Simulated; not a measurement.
# Pb2Tl4Zr2B8, r2SCAN: a self-consistent calculation at fixed positions

Program: an electronic-structure code (development build), plane waves with its own PAW datasets. The cell is a known structure type with other elements put in, at an estimated volume. It was generated, and needn't be a real material.

## Input

Lengths are in Å, energies in eV and positions fractional. Keys for the starting density, mixing and convergence are left out.

```yaml
crystal:
  lattice:
    - [0.0, 7.20799, 0.0]
    - [6.784291, -3.603995, 0.0]
    - [1.943401, 0.0, -5.605573]
  atoms:
    - { symbol: Pb, position: [0.62245, 0.0, 0.75] }
    - { symbol: Pb, position: [0.37755, 0.0, 0.25] }
    - { symbol: Tl, position: [0.62211, 0.4962, 0.77141] }
    - { symbol: Tl, position: [0.12591, 0.5038, 0.72859] }
    - { symbol: Tl, position: [0.37789, 0.5038, 0.22859] }
    - { symbol: Tl, position: [0.87409, 0.4962, 0.27141] }
    - { symbol: Zr, position: [0.12311, 0.0, 0.75] }
    - { symbol: Zr, position: [0.87689, 0.0, 0.25] }
    - { symbol: B, position: [0.20173, 0.19744, 0.99644] }
    - { symbol: B, position: [0.00429, 0.80256, 0.50356] }
    - { symbol: B, position: [0.79827, 0.80256, 0.00356] }
    - { symbol: B, position: [0.99571, 0.19744, 0.49644] }
    - { symbol: B, position: [0.45103, 0.21746, 0.5331] }
    - { symbol: B, position: [0.23357, 0.78254, 0.9669] }
    - { symbol: B, position: [0.54897, 0.78254, 0.4669] }
    - { symbol: B, position: [0.76643, 0.21746, 0.0331] }
kpoints:
  mp_grid: { grid: [3, 3, 3], shift: [0.0, 0.0, 0.0] }
magnetization:
  spin_polarized: false
scf:
  occupations: { method: methfessel_paxton, width: 0.0462 }
  lower_state_search: "off"
hamiltonian:
  pseudopotentials: { kind: paw }
  xc: r2scan
basis:
  ecutwfc: 500
```

## Result

- Free energy: -79298.6458 eV per cell, -4956.1654 eV per atom (its zero depends on the PAW datasets)
- Energy extrapolated to zero smearing: -79298.6459 eV per cell
- Valence electrons: 128
- k-points at the start of the run: 10
- Spin: not polarised

Electrons near each atom are the smooth valence density's integral over a sphere (radii in Å: Pb 1.40, Tl 1.40, Zr 1.40, B 1.15). The spheres may overlap, only waves up to 11 Å⁻¹ are summed, and the values aren't ionic charges.

| Atom | Electrons |
|---|---|
| Pb 1 | 12.13 |
| Pb 2 | 12.13 |
| Tl 3 | 11.28 |
| Tl 4 | 11.28 |
| Tl 5 | 11.28 |
| Tl 6 | 11.28 |
| Zr 7 | 10.51 |
| Zr 8 | 10.51 |
| B 9 | 2.54 |
| B 10 | 2.54 |
| B 11 | 2.54 |
| B 12 | 2.54 |
| B 13 | 2.48 |
| B 14 | 2.48 |
| B 15 | 2.48 |
| B 16 | 2.48 |

Long-wave Fourier components of the smooth valence density, as its integral over the cell times exp(-iG·r), in electrons:

| h k l | d, Å | Re | Im |
|---|---|---|---|
| 0 1 0 | 6.410 | 4.97 | 0.00 |
| 1 0 0 | 6.283 | -0.79 | 0.00 |
| 1 -1 0 | 6.283 | -0.79 | 0.00 |
| 1 0 1 | 4.562 | -3.03 | 0.00 |
| 1 -1 -1 | 4.562 | 3.03 | 0.00 |
| 1 0 -1 | 3.885 | -1.19 | 0.00 |
| 1 -1 1 | 3.885 | 1.19 | 0.00 |
| 1 1 0 | 3.676 | -1.31 | 0.00 |
| 1 -2 0 | 3.676 | -1.31 | 0.00 |
| 2 -1 0 | 3.604 | -0.32 | 0.00 |
| 1 1 1 | 3.570 | 0.49 | 0.00 |
| 1 -2 -1 | 3.570 | -0.49 | 0.00 |
| 0 2 0 | 3.205 | 48.3 | 0.00 |
| 2 0 0 | 3.142 | 1.27 | 0.00 |

This state isn't known to be the ground state.
